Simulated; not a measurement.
# AuAl2, PBE: a self-consistent calculation at fixed positions

Program: an electronic-structure code (development build), plane waves with its own PAW datasets. The cell matches entry 9008999 of the Crystallography Open Database, at 1.001 times its volume per atom.

## Input

Lengths are in Å, energies in eV and positions fractional. Keys for the starting density, mixing and convergence are left out.

```yaml
crystal:
  lattice:
    - [0.0, 3.00096, 3.00096]
    - [3.00096, 0.0, 3.00096]
    - [3.00096, 3.00096, 0.0]
  atoms:
    - { symbol: Au, position: [0.0, 0.0, 0.0] }
    - { symbol: Al, position: [0.25, 0.25, 0.25] }
    - { symbol: Al, position: [0.75, 0.75, 0.75] }
kpoints:
  mp_grid: { grid: [5, 5, 5], shift: [0.0, 0.0, 0.0] }
magnetization:
  spin_polarized: false
scf:
  occupations: { method: cold, width: 0.0279 }
  lower_state_search: "off"
hamiltonian:
  pseudopotentials: { kind: paw }
  xc: pbe
basis:
  ecutwfc: 420
```

## Result

- Free energy: -14225.6515 eV per cell, -4741.8838 eV per atom (its zero depends on the PAW datasets)
- Energy extrapolated to zero smearing: -14225.6513 eV per cell
- Valence electrons: 25
- k-points at the start of the run: 10
- Spin: not polarised

Electrons near each atom are the smooth valence density's integral over a sphere (radii in Å: Au 1.40, Al 1.40). The spheres may overlap, only waves up to 11 Å⁻¹ are summed, and the values aren't ionic charges.

| Atom | Electrons |
|---|---|
| Au 1 | 18.22 |
| Al 2 | 2.21 |
| Al 3 | 2.21 |

Long-wave Fourier components of the smooth valence density, as its integral over the cell times exp(-iG·r), in electrons:

| h k l | d, Å | Re | Im |
|---|---|---|---|
| 0 1 0 | 3.465 | 13.1 | 0.00 |
| 1 0 0 | 3.465 | 13.1 | 0.00 |
| 1 1 1 | 3.465 | 13.1 | 0.00 |
| 0 0 1 | 3.465 | 13.1 | 0.00 |
| 0 1 1 | 3.001 | 10.7 | 0.00 |
| 1 0 1 | 3.001 | 10.7 | 0.00 |
| 1 1 0 | 3.001 | 10.7 | 0.00 |
| 0 1 -1 | 2.122 | 7.44 | 0.00 |
| 1 0 -1 | 2.122 | 7.44 | 0.00 |
| 1 1 2 | 2.122 | 7.44 | 0.00 |
| 1 2 1 | 2.122 | 7.44 | 0.00 |
| 1 -1 0 | 2.122 | 7.44 | 0.00 |
| 2 1 1 | 2.122 | 7.44 | 0.00 |
| 0 1 2 | 1.810 | 5.70 | 0.00 |

This state isn't known to be the ground state.
